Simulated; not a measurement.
# Cl6Cs2SrTb, PBE: a self-consistent calculation at fixed positions

Program: an electronic-structure code (development build), plane waves with its own PAW datasets. The cell is a known structure type with other elements put in, then strained and with its atoms displaced. It was generated, and needn't be a real material.

## Input

Lengths are in Å, energies in eV and positions fractional. Keys for the starting density, mixing and convergence are left out.

```yaml
crystal:
  lattice:
    - [-0.171511, 5.391266, 5.74397]
    - [5.352285, -0.067473, 5.639932]
    - [5.56327, 5.498214, -0.278458]
  atoms:
    - { symbol: Cl, position: [0.738241, 0.244528, 0.268567] }
    - { symbol: Cl, position: [0.287505, 0.732041, 0.230069] }
    - { symbol: Cl, position: [0.273639, 0.733538, 0.739015] }
    - { symbol: Cl, position: [0.724559, 0.267629, 0.729374] }
    - { symbol: Cl, position: [0.246269, 0.243473, 0.751902] }
    - { symbol: Cl, position: [0.740985, 0.742998, 0.263905] }
    - { symbol: Cs, position: [0.217856, 0.264942, 0.243196] }
    - { symbol: Cs, position: [0.759349, 0.743901, 0.706674] }
    - { symbol: Sr, position: [0.532625, 0.460194, 0.497342] }
    - { symbol: Tb, position: [0.979004, 0.032078, 0.982495] }
kpoints:
  mp_grid: { grid: [3, 3, 3], shift: [0.5, 0.0, 0.5] }
magnetization:
  spin_polarized: false
scf:
  occupations: { method: fermi_dirac }
  lower_state_search: "off"
hamiltonian:
  pseudopotentials: { kind: paw }
  xc: pbe
basis:
  ecutwfc: 420
```

## Result

- Free energy: -31322.2226 eV per cell, -3132.2223 eV per atom (its zero depends on the PAW datasets)
- Energy extrapolated to zero smearing: -31321.7672 eV per cell
- Valence electrons: 89
- k-points at the start of the run: 14
- Spin: not polarised

Electrons near each atom are the smooth valence density's integral over a sphere (radii in Å: Cl 1.28, Cs 1.40, Sr 1.40, Tb 1.40). The spheres may overlap, only waves up to 11 Å⁻¹ are summed, and the values aren't ionic charges.

| Atom | Electrons |
|---|---|
| Cl 1 | 6.31 |
| Cl 2 | 6.22 |
| Cl 3 | 6.22 |
| Cl 4 | 6.36 |
| Cl 5 | 6.23 |
| Cl 6 | 6.22 |
| Cs 7 | 6.67 |
| Cs 8 | 6.67 |
| Sr 9 | 8.32 |
| Tb 10 | 16.83 |

Long-wave Fourier components of the smooth valence density, as its integral over the cell times exp(-iG·r), in electrons:

| h k l | d, Å | Re | Im |
|---|---|---|---|
| 0 0 1 | 6.701 | 5.21 | 1.45 |
| 1 0 0 | 6.535 | 6.25 | 3.93 |
| 0 1 0 | 6.384 | 5.68 | -5.08 |
| 1 1 1 | 6.286 | 8.10 | 0.21 |
| 1 1 0 | 5.819 | 22.9 | -2.42 |
| 0 1 1 | 5.534 | 22.6 | -0.17 |
| 1 0 1 | 5.476 | 22.6 | -2.27 |
| 1 0 -1 | 4.152 | 19.6 | -4.30 |
| 0 1 -1 | 4.050 | 18.9 | -3.40 |
| 2 1 1 | 3.929 | 19.2 | 2.49 |
| 1 1 2 | 3.904 | 18.7 | 3.60 |
| 1 2 1 | 3.882 | 18.6 | 0.59 |
| 1 -1 0 | 3.882 | 18.2 | 4.10 |
| 1 1 -1 | 3.574 | 8.48 | -2.83 |

This state isn't known to be the ground state.
